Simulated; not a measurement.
# VBr2, PBE: a self-consistent calculation at fixed positions

Program: an electronic-structure code (development build), plane waves with its own PAW datasets. The cell is a known structure type with other elements put in, at an estimated volume. It was generated, and needn't be a real material.

## Input

Lengths are in Å, energies in eV and positions fractional. Keys for the starting density, mixing and convergence are left out.

```yaml
crystal:
  lattice:
    - [1.867171, 3.234033, 0.0]
    - [-1.867171, 3.234033, 0.0]
    - [0.0, 0.0, 6.047559]
  atoms:
    - { symbol: V, position: [0.0, 0.0, 0.0] }
    - { symbol: Br, position: [0.3333, 0.3334, 0.25] }
    - { symbol: Br, position: [0.6667, 0.6666, 0.75] }
kpoints:
  mp_grid: { grid: [6, 6, 3], shift: [0.0, 0.0, 0.5] }
magnetization:
  spin_polarized: false
scf:
  occupations: { method: fermi_dirac }
  lower_state_search: "off"
hamiltonian:
  pseudopotentials: { kind: paw }
  xc: pbe
basis:
  ecutwfc: 420
```

## Result

- Free energy: -8480.1808 eV per cell, -2826.7269 eV per atom (its zero depends on the PAW datasets)
- Energy extrapolated to zero smearing: -8480.0962 eV per cell
- Valence electrons: 27
- k-points at the start of the run: 34
- Spin: not polarised

Electrons near each atom are the smooth valence density's integral over a sphere (radii in Å: V 1.40, Br 1.40). The spheres may overlap, only waves up to 11 Å⁻¹ are summed, and the values aren't ionic charges.

| Atom | Electrons |
|---|---|
| V 1 | 11.92 |
| Br 2 | 6.13 |
| Br 3 | 6.13 |

Long-wave Fourier components of the smooth valence density, as its integral over the cell times exp(-iG·r), in electrons:

| h k l | d, Å | Re | Im |
|---|---|---|---|
| 0 0 1 | 6.048 | 11.4 | 0.00 |
| 0 1 0 | 3.234 | 5.53 | 0.00 |
| 1 1 0 | 3.234 | 5.54 | 0.00 |
| 1 0 0 | 3.234 | 5.54 | 0.00 |
| 0 0 2 | 3.024 | 2.58 | 0.00 |
| 0 1 1 | 2.852 | 3.56 | 0.00 |
| 0 1 -1 | 2.852 | 12.4 | 0.00 |
| 1 1 1 | 2.852 | 12.4 | 0.00 |
| 1 1 -1 | 2.852 | 3.56 | 0.00 |
| 1 0 1 | 2.852 | 3.56 | 0.00 |
| 1 0 -1 | 2.852 | 12.4 | 0.00 |
| 0 1 2 | 2.209 | 7.61 | 0.00 |
| 0 1 -2 | 2.209 | 7.62 | 0.00 |
| 1 1 2 | 2.209 | 7.62 | 0.00 |

This state isn't known to be the ground state.
